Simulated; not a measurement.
# Se2K3NaO8, PBE: a self-consistent calculation at fixed positions

Program: an electronic-structure code (development build), plane waves with its own PAW datasets. The cell is disordered. It was generated, and needn't be a real material.

## Input

Lengths are in Å, energies in eV and positions fractional. Keys for the starting density, mixing and convergence are left out.

```yaml
crystal:
  lattice:
    - [5.929758, -1.242634, -0.713869]
    - [1.250848, 6.616624, 0.88258]
    - [-0.978559, -0.44606, 6.239061]
  atoms:
    - { symbol: Se, position: [0.288097, 0.917167, 0.961359] }
    - { symbol: Se, position: [0.715886, 0.762304, 0.892579] }
    - { symbol: K, position: [0.024408, 0.450146, 0.526437] }
    - { symbol: K, position: [0.529563, 0.333205, 0.937229] }
    - { symbol: K, position: [0.500286, 0.663561, 0.366874] }
    - { symbol: Na, position: [0.178142, 0.989375, 0.505447] }
    - { symbol: O, position: [0.868356, 0.15307, 0.235143] }
    - { symbol: O, position: [0.785056, 0.090474, 0.762702] }
    - { symbol: O, position: [0.077768, 0.690475, 0.085515] }
    - { symbol: O, position: [0.034013, 0.128172, 0.998715] }
    - { symbol: O, position: [0.490959, 0.220836, 0.361529] }
    - { symbol: O, position: [0.704944, 0.029172, 0.468983] }
    - { symbol: O, position: [0.647535, 0.962964, 0.136163] }
    - { symbol: O, position: [0.082746, 0.398189, 0.967718] }
kpoints:
  mp_grid: { grid: [3, 3, 3], shift: [0.0, 0.5, 0.5] }
magnetization:
  spin_polarized: false
scf:
  occupations: { method: fermi_dirac }
  lower_state_search: "off"
hamiltonian:
  pseudopotentials: { kind: paw }
  xc: pbe
basis:
  ecutwfc: 420
```

## Result

- Free energy: -21555.0778 eV per cell, -1539.6484 eV per atom (its zero depends on the PAW datasets)
- Energy extrapolated to zero smearing: -21554.9649 eV per cell
- Valence electrons: 116
- k-points at the start of the run: 14
- Spin: not polarised

Electrons near each atom are the smooth valence density's integral over a sphere (radii in Å: Se 1.40, K 1.40, Na 1.40, O 0.95). The spheres may overlap, only waves up to 11 Å⁻¹ are summed, and the values aren't ionic charges.

| Atom | Electrons |
|---|---|
| Se 1 | 14.79 |
| Se 2 | 14.68 |
| K 3 | 7.81 |
| K 4 | 7.88 |
| K 5 | 7.86 |
| Na 6 | 8.21 |
| O 7 | 5.30 |
| O 8 | 5.30 |
| O 9 | 5.35 |
| O 10 | 5.27 |
| O 11 | 5.31 |
| O 12 | 5.26 |
| O 13 | 5.35 |
| O 14 | 5.28 |

Long-wave Fourier components of the smooth valence density, as its integral over the cell times exp(-iG·r), in electrons:

| h k l | d, Å | Re | Im |
|---|---|---|---|
| 0 1 0 | 6.785 | 24.2 | 4.44 |
| 0 0 1 | 6.126 | 23.2 | -0.18 |
| 1 0 0 | 5.903 | -0.65 | 5.56 |
| 1 0 -1 | 4.909 | 3.41 | -4.66 |
| 0 1 1 | 4.600 | 0.98 | 10.8 |
| 1 -1 0 | 4.516 | -3.82 | 8.15 |
| 0 1 -1 | 4.496 | 10.2 | 11.0 |
| 1 1 0 | 4.394 | -3.24 | -5.84 |
| 1 -1 -1 | 4.058 | -0.61 | -10.1 |
| 1 1 -1 | 3.901 | -8.95 | 3.33 |
| 1 0 1 | 3.802 | -2.57 | 3.13 |
| 0 2 0 | 3.393 | 2.36 | 2.90 |
| 1 -1 1 | 3.322 | 5.99 | 2.98 |
| 1 1 1 | 3.312 | -0.53 | -10.4 |

This state isn't known to be the ground state.
